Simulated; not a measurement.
# Fe2Rb2S4, PBE: a self-consistent calculation at fixed positions

Program: an electronic-structure code (development build), plane waves with its own PAW datasets. The cell is strained, with displaced atoms. It was generated, and needn't be a real material.

## Input

Lengths are in Å, energies in eV and positions fractional. Keys for the starting density, mixing and convergence are left out.

```yaml
crystal:
  lattice:
    - [3.823469, 6.010634, 0.092164]
    - [3.710196, -5.940861, -0.154496]
    - [2.168414, -0.086387, -5.159636]
  symmetry: { detect: false, time_reversal: true }
  atoms:
    - { symbol: Fe, position: [0.020887, 0.019088, 0.73602], spin: 4.0 }
    - { symbol: Fe, position: [0.009274, 0.97786, 0.249227], spin: 4.0 }
    - { symbol: Rb, position: [0.379153, 0.640771, 0.773971] }
    - { symbol: Rb, position: [0.651245, 0.346377, 0.247297] }
    - { symbol: S, position: [0.327564, 0.099609, 0.852306] }
    - { symbol: S, position: [0.909577, 0.688132, 0.600466] }
    - { symbol: S, position: [0.70768, 0.900987, 0.124727] }
    - { symbol: S, position: [0.108406, 0.297885, 0.383792] }
kpoints:
  mp_grid: { grid: [3, 3, 4], shift: [0.5, 0.0, 0.0] }
magnetization:
  spin_polarized: true
  magnetic_field: -35.84
scf:
  occupations: { method: fermi_dirac }
  lower_state_search: standard
hamiltonian:
  pseudopotentials: { kind: paw }
  xc: pbe
basis:
  ecutwfc: 420
```

## Result

- Free energy: -19110.0045 eV per cell, -2388.7506 eV per atom (its zero depends on the PAW datasets)
- Energy extrapolated to zero smearing: -19109.9958 eV per cell
- Valence electrons: 74
- k-points at the start of the run: 19
- Spin: collinear
- Total spin moment of the cell: about 0.0 μB

Electrons near each atom are the smooth valence density's integral over a sphere (radii in Å: Fe 1.40, Rb 1.40, S 1.32). The spheres may overlap, only waves up to 11 Å⁻¹ are summed, and the values aren't ionic charges. The spin moments are the program's own, from other spheres that don't overlap.

| Atom | Electrons | Spin moment, μB |
|---|---|---|
| Fe 1 | 15.53 | -3.04 |
| Fe 2 | 15.54 | 3.05 |
| Rb 3 | 7.45 | 0.00 |
| Rb 4 | 7.45 | 0.00 |
| S 5 | 5.27 | -0.05 |
| S 6 | 5.30 | 0.04 |
| S 7 | 5.27 | 0.04 |
| S 8 | 5.34 | -0.04 |

Long-wave Fourier components of the smooth valence density, as its integral over the cell times exp(-iG·r), in electrons:

| h k l | d, Å | Re | Im |
|---|---|---|---|
| 1 0 0 | 6.075 | 23.9 | -1.89 |
| 1 -1 0 | 5.971 | 30.8 | -3.14 |
| 0 1 0 | 5.901 | 24.7 | -0.23 |
| 0 0 1 | 5.138 | -1.18 | -0.03 |
| 0 1 1 | 4.824 | -2.52 | 0.76 |
| 1 0 1 | 4.764 | 3.75 | -1.51 |
| 1 -1 -1 | 3.977 | 1.35 | 0.80 |
| 1 -1 1 | 3.817 | -4.43 | 1.96 |
| 1 1 1 | 3.605 | 5.61 | -0.20 |
| 2 -1 0 | 3.501 | 30.9 | -6.15 |
| 1 1 0 | 3.459 | 22.8 | -1.89 |
| 1 0 -1 | 3.412 | -17.4 | 1.79 |
| 1 -2 0 | 3.401 | 30.4 | -3.79 |
| 0 1 -1 | 3.329 | 8.80 | 0.82 |

This state isn't known to be the ground state.
